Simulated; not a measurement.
# Cd2, PBE: a self-consistent calculation at fixed positions

Program: an electronic-structure code (development build), plane waves with its own PAW datasets. The cell is strained, with displaced atoms. It was generated, and needn't be a real material.

## Input

Lengths are in Å, energies in eV and positions fractional. Keys for the starting density, mixing and convergence are left out.

```yaml
crystal:
  lattice:
    - [3.047951, -0.039793, -0.0351]
    - [1.489509, 2.505221, 0.007355]
    - [-0.066193, 0.054231, 5.660409]
  atoms:
    - { symbol: Cd, position: [0.67894, 0.680419, 0.225252] }
    - { symbol: Cd, position: [0.352639, 0.315827, 0.751751] }
kpoints:
  mp_grid: { grid: [7, 7, 3], shift: [0.5, 0.5, 0.0] }
magnetization:
  spin_polarized: false
scf:
  occupations: { method: fermi_dirac }
  lower_state_search: "off"
hamiltonian:
  pseudopotentials: { kind: paw }
  xc: pbe
basis:
  ecutwfc: 420
```

## Result

- Free energy: -16508.8798 eV per cell, -8254.4399 eV per atom (its zero depends on the PAW datasets)
- Energy extrapolated to zero smearing: -16508.8691 eV per cell
- Valence electrons: 40
- k-points at the start of the run: 74
- Spin: not polarised

Electrons near each atom are the smooth valence density's integral over a sphere (radii in Å: Cd 1.40). The spheres may overlap, only waves up to 11 Å⁻¹ are summed, and the values aren't ionic charges.

| Atom | Electrons |
|---|---|
| Cd 1 | 18.75 |
| Cd 2 | 18.75 |

Long-wave Fourier components of the smooth valence density, as its integral over the cell times exp(-iG·r), in electrons:

| h k l | d, Å | Re | Im |
|---|---|---|---|
| 0 0 1 | 5.659 | 2.92 | 0.21 |
| 0 0 2 | 2.829 | -25.2 | -3.67 |
| 1 0 0 | 2.639 | -12.6 | 1.25 |
| 1 1 0 | 2.579 | -13.4 | 1.18 |
| 0 1 0 | 2.524 | -9.68 | -0.11 |
| 1 0 -1 | 2.420 | -19.9 | 3.45 |
| 1 0 1 | 2.365 | 17.9 | -0.48 |
| 1 1 -1 | 2.355 | 16.9 | -2.71 |
| 1 1 1 | 2.338 | -19.0 | 0.29 |
| 0 1 1 | 2.322 | 18.9 | 1.59 |
| 0 1 -1 | 2.289 | -20.1 | 1.22 |
| 1 0 -2 | 1.959 | 6.46 | -1.61 |
| 1 1 -2 | 1.915 | 11.8 | -2.79 |
| 1 0 2 | 1.902 | 11.3 | 0.51 |

This state isn't known to be the ground state.
